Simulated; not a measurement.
# Cu4F6O4, PBE: a self-consistent calculation at fixed positions

Program: an electronic-structure code (development build), plane waves with its own PAW datasets. The cell is a known structure type with other elements put in, at an estimated volume. It was generated, and needn't be a real material.

## Input

Lengths are in Å, energies in eV and positions fractional. Keys for the starting density, mixing and convergence are left out.

```yaml
crystal:
  lattice:
    - [5.00716866, 0.0, 0.0]
    - [-0.03195259, 5.51483628, 0.0]
    - [-2.27013045, -2.14580939, 5.88461942]
  atoms:
    - { symbol: Cu, position: [0.58, 0.68111, 0.67621] }
    - { symbol: Cu, position: [0.42, 0.31889, 0.32379] }
    - { symbol: Cu, position: [0.92495, 0.807, 0.31351] }
    - { symbol: Cu, position: [0.07505, 0.193, 0.68649] }
    - { symbol: F, position: [0.8866, 0.7472, 0.992] }
    - { symbol: F, position: [0.1134, 0.2528, 0.008] }
    - { symbol: F, position: [0.4284, 0.028, 0.7853] }
    - { symbol: F, position: [0.5716, 0.972, 0.2147] }
    - { symbol: F, position: [0.3357, 0.5294, 0.8037] }
    - { symbol: F, position: [0.6643, 0.4706, 0.1963] }
    - { symbol: O, position: [0.7617, 0.3583, 0.605] }
    - { symbol: O, position: [0.2383, 0.6417, 0.395] }
    - { symbol: O, position: [0.8454, 0.8597, 0.5928] }
    - { symbol: O, position: [0.1546, 0.1403, 0.4072] }
kpoints:
  mp_grid: { grid: [4, 4, 3], shift: [0.0, 0.0, 0.0] }
magnetization:
  spin_polarized: true
scf:
  occupations: { method: gaussian, width: 0.2055 }
hamiltonian:
  pseudopotentials: { kind: paw }
  xc: pbe
basis:
  ecutwfc: 420
```

## Result

- Free energy: -33602.5574 eV per cell, -2400.1827 eV per atom (its zero depends on the PAW datasets)
- Energy extrapolated to zero smearing: -33602.4190 eV per cell
- Valence electrons: 142
- k-points at the start of the run: 26
- Spin: collinear
- Total spin moment of the cell: about 2.6 μB

Electrons near each atom are the smooth valence density's integral over a sphere (radii in Å: Cu 1.40, F 0.96, O 0.95). The spheres may overlap, only waves up to 11 Å⁻¹ are summed, and the values aren't ionic charges. The spin moments are the program's own, from other spheres that don't overlap.

| Atom | Electrons | Spin moment, μB |
|---|---|---|
| Cu 1 | 18.84 | 0.41 |
| Cu 2 | 18.84 | 0.41 |
| Cu 3 | 19.23 | -0.10 |
| Cu 4 | 19.23 | -0.10 |
| F 5 | 6.61 | 0.02 |
| F 6 | 6.61 | 0.02 |
| F 7 | 6.61 | 0.09 |
| F 8 | 6.61 | 0.09 |
| F 9 | 6.61 | 0.04 |
| F 10 | 6.61 | 0.04 |
| O 11 | 5.48 | 0.51 |
| O 12 | 5.48 | 0.51 |
| O 13 | 5.46 | 0.25 |
| O 14 | 5.46 | 0.25 |

Long-wave Fourier components of the smooth valence density, as its integral over the cell times exp(-iG·r), in electrons:

| h k l | d, Å | Re | Im |
|---|---|---|---|
| 0 0 1 | 5.885 | -26.3 | 0.00 |
| 0 1 0 | 5.181 | -2.45 | 0.00 |
| 0 1 -1 | 4.786 | -1.79 | 0.00 |
| 1 0 0 | 4.668 | -1.17 | 0.00 |
| 1 0 -1 | 4.544 | -2.71 | 0.00 |
| 1 -1 0 | 3.715 | 51.4 | 0.00 |
| 1 1 -1 | 3.679 | -57.7 | 0.00 |
| 0 1 1 | 3.360 | 1.13 | 0.00 |
| 1 1 0 | 3.265 | -12.0 | 0.00 |
| 1 -1 -1 | 3.203 | 19.8 | 0.00 |
| 1 0 1 | 3.145 | 4.43 | 0.00 |
| 1 -1 1 | 3.083 | -47.6 | 0.00 |
| 0 1 -2 | 3.046 | -0.19 | 0.00 |
| 1 0 -2 | 3.033 | -3.17 | 0.00 |

This state isn't known to be the ground state.
